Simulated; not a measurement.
# O6NiMoSr2, r2SCAN: a self-consistent calculation at fixed positions

Program: an electronic-structure code (development build), plane waves with its own PAW datasets. The cell is a slab in vacuum. It was generated, and needn't be a real material.

## Input

Lengths are in Å, energies in eV and positions fractional. Keys for the starting density, mixing and convergence are left out.

```yaml
crystal:
  lattice:
    - [5.470486, 0.0, 0.0]
    - [-0.101667, -5.343858, 0.0]
    - [0.0, 0.0, 14.375524]
  atoms:
    - { symbol: O, position: [0.642384, 0.655103, 0.075291], spin: 0.0 }
    - { symbol: O, position: [0.127271, 0.086855, 0.059802], spin: 0.0 }
    - { symbol: Ni, position: [0.120557, 0.110561, 0.198004], spin: 2.0 }
    - { symbol: Mo, position: [0.615871, 0.614878, 0.199922], spin: 2.0 }
    - { symbol: Sr, position: [0.612693, 0.147058, 0.073062], spin: 0.0 }
    - { symbol: Sr, position: [0.143163, 0.629118, 0.049613], spin: 0.0 }
    - { symbol: O, position: [0.928441, 0.828322, 0.198833], spin: 0.0 }
    - { symbol: O, position: [0.407917, 0.926022, 0.22076], spin: 0.0 }
    - { symbol: O, position: [0.397872, 0.375716, 0.186475], spin: 0.0 }
    - { symbol: O, position: [0.88291, 0.342226, 0.202753], spin: 0.0 }
kpoints:
  mp_grid: { grid: [4, 4, 1], shift: [0.5, 0.5, 0.0] }
magnetization:
  spin_polarized: true
scf:
  occupations: { method: methfessel_paxton, width: 0.1064 }
hamiltonian:
  pseudopotentials: { kind: paw }
  xc: r2scan
basis:
  ecutwfc: 500
```

## Result

- Free energy: -21337.0745 eV per cell, -2133.7075 eV per atom (its zero depends on the PAW datasets)
- Energy extrapolated to zero smearing: -21337.0746 eV per cell
- Valence electrons: 88
- k-points at the start of the run: 8
- Spin: collinear
- Total spin moment of the cell: about 2.0 μB

Electrons near each atom are the smooth valence density's integral over a sphere (radii in Å: O 0.95, Ni 1.38, Mo 1.40, Sr 1.40). The spheres may overlap, only waves up to 11 Å⁻¹ are summed, and the values aren't ionic charges. The spin moments are the program's own, from other spheres that don't overlap.

| Atom | Electrons | Spin moment, μB |
|---|---|---|
| O 1 | 5.78 | 0.01 |
| O 2 | 5.61 | 0.08 |
| Ni 3 | 18.39 | 1.37 |
| Mo 4 | 13.55 | 0.11 |
| Sr 5 | 8.09 | 0.00 |
| Sr 6 | 8.00 | 0.00 |
| O 7 | 5.70 | 0.05 |
| O 8 | 5.63 | 0.01 |
| O 9 | 5.85 | 0.02 |
| O 10 | 5.69 | 0.03 |

Long-wave Fourier components of the smooth valence density, as its integral over the cell times exp(-iG·r), in electrons:

| h k l | d, Å | Re | Im |
|---|---|---|---|
| 0 0 1 | 14.376 | 45.3 | -64.6 |
| 0 0 2 | 7.188 | -22.7 | -50.9 |
| 1 0 0 | 5.470 | 3.12 | -4.62 |
| 0 1 0 | 5.344 | 6.09 | -3.12 |
| 1 0 1 | 5.112 | -1.44 | -4.62 |
| 1 0 -1 | 5.112 | 4.24 | -0.10 |
| 0 1 1 | 5.009 | -1.98 | -6.39 |
| 0 1 -1 | 5.009 | 5.47 | 4.75 |
| 0 0 3 | 4.792 | -29.6 | 5.03 |
| 1 0 2 | 4.353 | -3.01 | -0.03 |
| 1 0 -2 | 4.353 | -0.56 | 2.14 |
| 0 1 2 | 4.288 | -7.54 | 1.17 |
| 0 1 -2 | 4.288 | -1.05 | 6.70 |
| 1 -1 0 | 3.859 | 21.5 | -5.65 |

This state isn't known to be the ground state.
